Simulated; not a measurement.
# MnO3Y, PBEsol: a self-consistent calculation at fixed positions

Program: an electronic-structure code (development build), plane waves with its own PAW datasets. The cell is a known structure type with other elements put in, at an estimated volume. It was generated, and needn't be a real material.

## Input

Lengths are in Å, energies in eV and positions fractional. Keys for the starting density, mixing and convergence are left out.

```yaml
crystal:
  lattice:
    - [4.09278109, 0.0, 0.0]
    - [0.0, 4.09278109, 0.0]
    - [0.0, 0.0, 4.09278109]
  atoms:
    - { symbol: Mn, position: [0.0, 0.0, 0.0], spin: 4.0 }
    - { symbol: O, position: [0.5, 0.0, 0.0] }
    - { symbol: O, position: [0.0, 0.5, 0.0] }
    - { symbol: O, position: [0.0, 0.0, 0.5] }
    - { symbol: "Y", position: [0.5, 0.5, 0.5] }
kpoints:
  mp_grid: { grid: [5, 5, 5], shift: [0.5, 0.5, 0.5] }
magnetization:
  spin_polarized: true
scf:
  occupations: { method: gaussian, width: 0.0456 }
hamiltonian:
  pseudopotentials: { kind: paw }
  xc: pbesol
basis:
  ecutwfc: 420
```

## Result

- Free energy: -9349.4972 eV per cell, -1869.8994 eV per atom (its zero depends on the PAW datasets)
- Energy extrapolated to zero smearing: -9349.4963 eV per cell
- Valence electrons: 44
- k-points at the start of the run: 10
- Spin: collinear
- Total spin moment of the cell: about 4.0 μB

Electrons near each atom are the smooth valence density's integral over a sphere (radii in Å: Mn 1.40, O 0.95, Y 1.40). The spheres may overlap, only waves up to 11 Å⁻¹ are summed, and the values aren't ionic charges. The spin moments are the program's own, from other spheres that don't overlap.

| Atom | Electrons | Spin moment, μB |
|---|---|---|
| Mn 1 | 14.74 | 3.36 |
| O 2 | 5.57 | 0.04 |
| O 3 | 5.57 | 0.04 |
| O 4 | 5.57 | 0.04 |
| Y 5 | 8.42 | 0.02 |

Long-wave Fourier components of the smooth valence density, as the integral over the cell of the density times exp(-iG·r), in electrons:

| h k l | d, Å | Re | Im |
|---|---|---|---|
| 0 0 1 | 4.093 | 10.3 | 0.00 |
| 0 1 0 | 4.093 | 10.3 | 0.00 |
| 1 0 0 | 4.093 | 10.3 | 0.00 |
| 0 1 1 | 2.894 | 10.6 | 0.00 |
| 0 1 -1 | 2.894 | 10.6 | 0.00 |
| 1 0 1 | 2.894 | 10.6 | 0.00 |
| 1 0 -1 | 2.894 | 10.6 | 0.00 |
| 1 1 0 | 2.894 | 10.6 | 0.00 |
| 1 -1 0 | 2.894 | 10.6 | 0.00 |
| 1 1 1 | 2.363 | -6.07 | 0.00 |
| 1 1 -1 | 2.363 | -6.07 | 0.00 |
| 1 -1 1 | 2.363 | -6.07 | 0.00 |
| 1 -1 -1 | 2.363 | -6.07 | 0.00 |
| 0 0 2 | 2.046 | 19.8 | 0.00 |

This state isn't known to be the ground state.
